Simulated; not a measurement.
# CaZrO3, B3LYP: a self-consistent calculation at fixed positions

Program: an electronic-structure code (development build), plane waves with its own PAW datasets. The cell is strained, with displaced atoms. It was generated, and needn't be a real material.

## Input

Lengths are in Å, energies in eV and positions fractional. Keys for the starting density, mixing and convergence are left out.

```yaml
crystal:
  lattice:
    - [3.989994, 0.006241, 0.023511]
    - [0.006241, 4.092414, 0.032325]
    - [0.023511, 0.032325, 4.054397]
  atoms:
    - { symbol: Ca, position: [0.010039, 0.002776, 0.980595] }
    - { symbol: Zr, position: [0.506261, 0.477437, 0.525726] }
    - { symbol: O, position: [0.545729, 0.530435, 0.976203] }
    - { symbol: O, position: [0.046408, 0.498639, 0.470578] }
    - { symbol: O, position: [0.551827, 0.979569, 0.515061] }
kpoints:
  mp_grid: { grid: [3, 3, 3], shift: [0, 0, 0] }
magnetization:
  spin_polarized: false
scf:
  occupations: { method: fermi_dirac, width: 0.1119 }
hamiltonian:
  pseudopotentials: { kind: paw }
  xc: b3lyp
basis:
  ecutwfc: 420
```

## Result

The hybrid ran on the mesh above. Its free energy and density were then corrected to a 5×5×5 mesh, by adding the change that a BLYP run showed between the two meshes.

- Free energy: -7734.9775 eV per cell, -1546.9955 eV per atom (its zero depends on the PAW datasets)
- Valence electrons: 40
- k-points at the start of the run: 14
- Spin: not polarised

Electrons near each atom are the smooth valence density's integral over a sphere (radii in Å: Ca 1.40, Zr 1.40, O 0.95). The spheres may overlap, only waves up to 11 Å⁻¹ are summed, and the values aren't ionic charges.

| Atom | Electrons |
|---|---|
| Ca 1 | 8.25 |
| Zr 2 | 11.11 |
| O 3 | 5.85 |
| O 4 | 5.87 |
| O 5 | 5.80 |

Long-wave Fourier components of the smooth valence density, as the integral over the cell of the density times exp(-iG·r), in electrons:

| h k l | d, Å | Re | Im |
|---|---|---|---|
| 0 1 0 | 4.092 | -6.10 | 0.44 |
| 0 0 1 | 4.054 | -6.13 | 2.41 |
| 1 0 0 | 3.990 | -5.90 | 1.56 |
| 0 1 1 | 2.903 | 6.46 | 1.38 |
| 1 1 0 | 2.861 | 6.19 | 0.25 |
| 1 0 1 | 2.860 | 6.00 | -1.52 |
| 0 1 -1 | 2.857 | 6.44 | 0.67 |
| 1 -1 0 | 2.853 | 6.97 | 1.62 |
| 1 0 -1 | 2.827 | 7.05 | 2.63 |
| 1 1 1 | 2.359 | 11.1 | -2.24 |
| 1 -1 -1 | 2.336 | 10.5 | -4.62 |
| 1 -1 1 | 2.330 | 11.0 | -0.41 |
| 1 1 -1 | 2.316 | 10.2 | -6.23 |
| 0 2 0 | 2.046 | 16.2 | 0.51 |

This state isn't known to be the ground state.
